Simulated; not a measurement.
# Na3Al6, PBE: a self-consistent calculation at fixed positions

Program: an electronic-structure code (development build), plane waves with its own PAW datasets. The cell is a known structure type with other elements put in, then strained and with its atoms displaced. It was generated, and needn't be a real material.

## Input

Lengths are in Å, energies in eV and positions fractional. Keys for the starting density, mixing and convergence are left out.

```yaml
crystal:
  lattice:
    - [4.817087, -0.035104, 0.044182]
    - [-2.438945, 4.285477, -0.025141]
    - [0.061544, -0.004905, 6.76665]
  atoms:
    - { symbol: Na, position: [0.478132, 0.500913, 0.160217] }
    - { symbol: Na, position: [0.987715, 0.509833, 0.845496] }
    - { symbol: Na, position: [0.527587, 0.02475, 0.506296] }
    - { symbol: Al, position: [0.839512, 0.182328, 0.148437] }
    - { symbol: Al, position: [0.690788, 0.840728, 0.816743] }
    - { symbol: Al, position: [0.837687, 0.665967, 0.498281] }
    - { symbol: Al, position: [0.168937, 0.78398, 0.145004] }
    - { symbol: Al, position: [0.326186, 0.153819, 0.835745] }
    - { symbol: Al, position: [0.201562, 0.37744, 0.495703] }
kpoints:
  mp_grid: { grid: [4, 4, 3], shift: [0.0, 0.0, 0.5] }
magnetization:
  spin_polarized: false
scf:
  occupations: { method: fermi_dirac }
  lower_state_search: "off"
hamiltonian:
  pseudopotentials: { kind: paw }
  xc: pbe
basis:
  ecutwfc: 420
```

## Result

- Free energy: -7677.9117 eV per cell, -853.1013 eV per atom (its zero depends on the PAW datasets)
- Energy extrapolated to zero smearing: -7677.8417 eV per cell
- Valence electrons: 45
- k-points at the start of the run: 26
- Spin: not polarised

Electrons near each atom are the smooth valence density's integral over a sphere (radii in Å: Na 1.40, Al 1.40). The spheres may overlap, only waves up to 11 Å⁻¹ are summed, and the values aren't ionic charges.

| Atom | Electrons |
|---|---|
| Na 1 | 8.87 |
| Na 2 | 8.95 |
| Na 3 | 8.80 |
| Al 4 | 2.20 |
| Al 5 | 2.24 |
| Al 6 | 2.21 |
| Al 7 | 2.24 |
| Al 8 | 2.20 |
| Al 9 | 2.16 |

Long-wave Fourier components of the smooth valence density, as its integral over the cell times exp(-iG·r), in electrons:

| h k l | d, Å | Re | Im |
|---|---|---|---|
| 0 0 1 | 6.766 | 1.12 | 0.48 |
| 0 1 0 | 4.268 | -6.96 | -0.29 |
| 1 -1 0 | 4.221 | -6.63 | 0.32 |
| 1 0 0 | 4.169 | -5.99 | 0.74 |
| 0 1 -1 | 3.612 | -12.5 | 0.23 |
| 1 -1 1 | 3.608 | 7.56 | -10.4 |
| 0 1 1 | 3.607 | -13.2 | 2.12 |
| 1 0 1 | 3.574 | 5.26 | 8.62 |
| 1 -1 -1 | 3.554 | 3.88 | 10.0 |
| 1 0 -1 | 3.525 | 8.14 | -11.5 |
| 0 0 2 | 3.383 | 1.70 | -0.54 |
| 1 -1 2 | 2.661 | -4.83 | -10.4 |
| 0 1 -2 | 2.653 | 11.0 | -0.60 |
| 0 1 2 | 2.649 | 10.3 | -1.66 |

This state isn't known to be the ground state.
